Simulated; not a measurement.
# LuRbBiO4Br, PBE: a self-consistent calculation at fixed positions

Program: an electronic-structure code (development build), plane waves with its own PAW datasets. The cell is a crystal's, with a point defect. It was generated, and needn't be a real material.

## Input

Lengths are in Å, energies in eV and positions fractional. Keys for the starting density, mixing and convergence are left out.

```yaml
crystal:
  lattice:
    - [3.956295, 0.1522, 0.047513]
    - [0.1522, 3.888375, 0.03351]
    - [0.112819, 0.079571, 8.622086]
  atoms:
    - { symbol: Lu, position: [0.985338, 0.007785, 0.006343] }
    - { symbol: Rb, position: [0.493316, 0.477374, 0.734568] }
    - { symbol: Bi, position: [0.534973, 0.502548, 0.261148] }
    - { symbol: O, position: [0.54072, 0.973698, 0.85197] }
    - { symbol: O, position: [0.975255, 0.442197, 0.848985] }
    - { symbol: O, position: [0.520919, 0.955684, 0.136589] }
    - { symbol: O, position: [0.972147, 0.508146, 0.135269] }
    - { symbol: Br, position: [0.02523, 0.98942, 0.506593] }
kpoints:
  mp_grid: { grid: [5, 5, 2], shift: [0.0, 0.0, 0.0] }
magnetization:
  spin_polarized: true
scf:
  occupations: { method: methfessel_paxton, width: 0.0252 }
hamiltonian:
  pseudopotentials: { kind: paw }
  xc: pbe
basis:
  ecutwfc: 420
```

## Result

- Free energy: -35448.3161 eV per cell, -4431.0395 eV per atom (its zero depends on the PAW datasets)
- Energy extrapolated to zero smearing: -35448.3162 eV per cell
- Valence electrons: 80
- k-points at the start of the run: 26
- Spin: collinear
- Total spin moment of the cell: about 2.0 μB

Electrons near each atom are the smooth valence density's integral over a sphere (radii in Å: Lu 1.40, Rb 1.40, Bi 1.40, O 0.95, Br 1.40). The spheres may overlap, only waves up to 11 Å⁻¹ are summed, and the values aren't ionic charges. The spin moments are the program's own, from other spheres that don't overlap.

| Atom | Electrons | Spin moment, μB |
|---|---|---|
| Lu 1 | 23.16 | 0.02 |
| Rb 2 | 7.85 | 0.18 |
| Bi 3 | 12.90 | 0.00 |
| O 4 | 5.54 | 0.76 |
| O 5 | 5.57 | 0.72 |
| O 6 | 5.77 | 0.04 |
| O 7 | 5.78 | 0.03 |
| Br 8 | 6.06 | 0.08 |

Long-wave Fourier components of the smooth valence density, as its integral over the cell times exp(-iG·r), in electrons:

| h k l | d, Å | Re | Im |
|---|---|---|---|
| 0 0 1 | 8.619 | 29.9 | -5.53 |
| 0 0 2 | 4.310 | 3.91 | -2.14 |
| 1 0 0 | 3.946 | 8.68 | 6.69 |
| 0 1 0 | 3.879 | 8.57 | -0.64 |
| 1 0 1 | 3.621 | 18.1 | 7.97 |
| 0 1 1 | 3.559 | 19.0 | 3.22 |
| 1 0 -1 | 3.556 | 14.4 | 0.96 |
| 0 1 -1 | 3.516 | 13.5 | -4.34 |
| 1 0 2 | 2.946 | 30.5 | -2.82 |
| 0 1 2 | 2.907 | 33.1 | -1.55 |
| 1 1 0 | 2.880 | 13.6 | -3.46 |
| 1 0 -2 | 2.876 | 30.8 | 0.82 |
| 0 0 3 | 2.873 | 1.30 | -0.27 |
| 0 1 -2 | 2.860 | 28.4 | 1.31 |

This state isn't known to be the ground state.
